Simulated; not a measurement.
# B2Ru, PBE: a self-consistent calculation at fixed positions

Program: an electronic-structure code (development build), plane waves with its own PAW datasets. The cell is a known structure type with other elements put in, then strained and with its atoms displaced. It was generated, and needn't be a real material.

## Input

Lengths are in Å, energies in eV and positions fractional. Keys for the starting density, mixing and convergence are left out.

```yaml
crystal:
  lattice:
    - [2.886189, 0.018774, -0.005894]
    - [-1.426836, 2.630506, -0.001477]
    - [-0.006342, -0.005497, 3.236111]
  atoms:
    - { symbol: B, position: [0.267392, 0.629103, 0.547244] }
    - { symbol: B, position: [0.609474, 0.344022, 0.558503] }
    - { symbol: Ru, position: [0.988171, 0.975639, 0.004315] }
kpoints:
  mp_grid: { grid: [7, 7, 6], shift: [0.0, 0.5, 0.0] }
magnetization:
  spin_polarized: false
scf:
  occupations: { method: fermi_dirac }
  lower_state_search: "off"
hamiltonian:
  pseudopotentials: { kind: paw }
  xc: pbe
basis:
  ecutwfc: 420
```

## Result

- Free energy: -6189.7283 eV per cell, -2063.2428 eV per atom (its zero depends on the PAW datasets)
- Energy extrapolated to zero smearing: -6189.7018 eV per cell
- Valence electrons: 22
- k-points at the start of the run: 148
- Spin: not polarised

Electrons near each atom are the smooth valence density's integral over a sphere (radii in Å: B 1.15, Ru 1.40). The spheres may overlap, only waves up to 11 Å⁻¹ are summed, and the values aren't ionic charges.

| Atom | Electrons |
|---|---|
| B 1 | 3.64 |
| B 2 | 3.65 |
| Ru 3 | 15.64 |

Long-wave Fourier components of the smooth valence density, as its integral over the cell times exp(-iG·r), in electrons:

| h k l | d, Å | Re | Im |
|---|---|---|---|
| 0 0 1 | 3.236 | 7.35 | 0.80 |
| 0 1 0 | 2.640 | 6.92 | 1.18 |
| 1 0 0 | 2.546 | 7.21 | 0.19 |
| 1 -1 0 | 2.519 | 7.32 | -0.90 |
| 0 1 -1 | 2.049 | 6.62 | 1.37 |
| 0 1 1 | 2.042 | 6.72 | 0.56 |
| 1 0 -1 | 2.006 | 6.17 | 0.94 |
| 1 0 1 | 1.996 | 6.21 | 0.31 |
| 1 -1 -1 | 1.990 | 5.95 | -0.12 |
| 1 -1 1 | 1.986 | 6.06 | -0.60 |
| 0 0 2 | 1.618 | 4.10 | -0.47 |
| 1 1 0 | 1.511 | 3.23 | 0.79 |
| 1 -2 0 | 1.494 | 3.06 | -0.68 |
| 2 -1 0 | 1.443 | 2.70 | -0.04 |

This state isn't known to be the ground state.
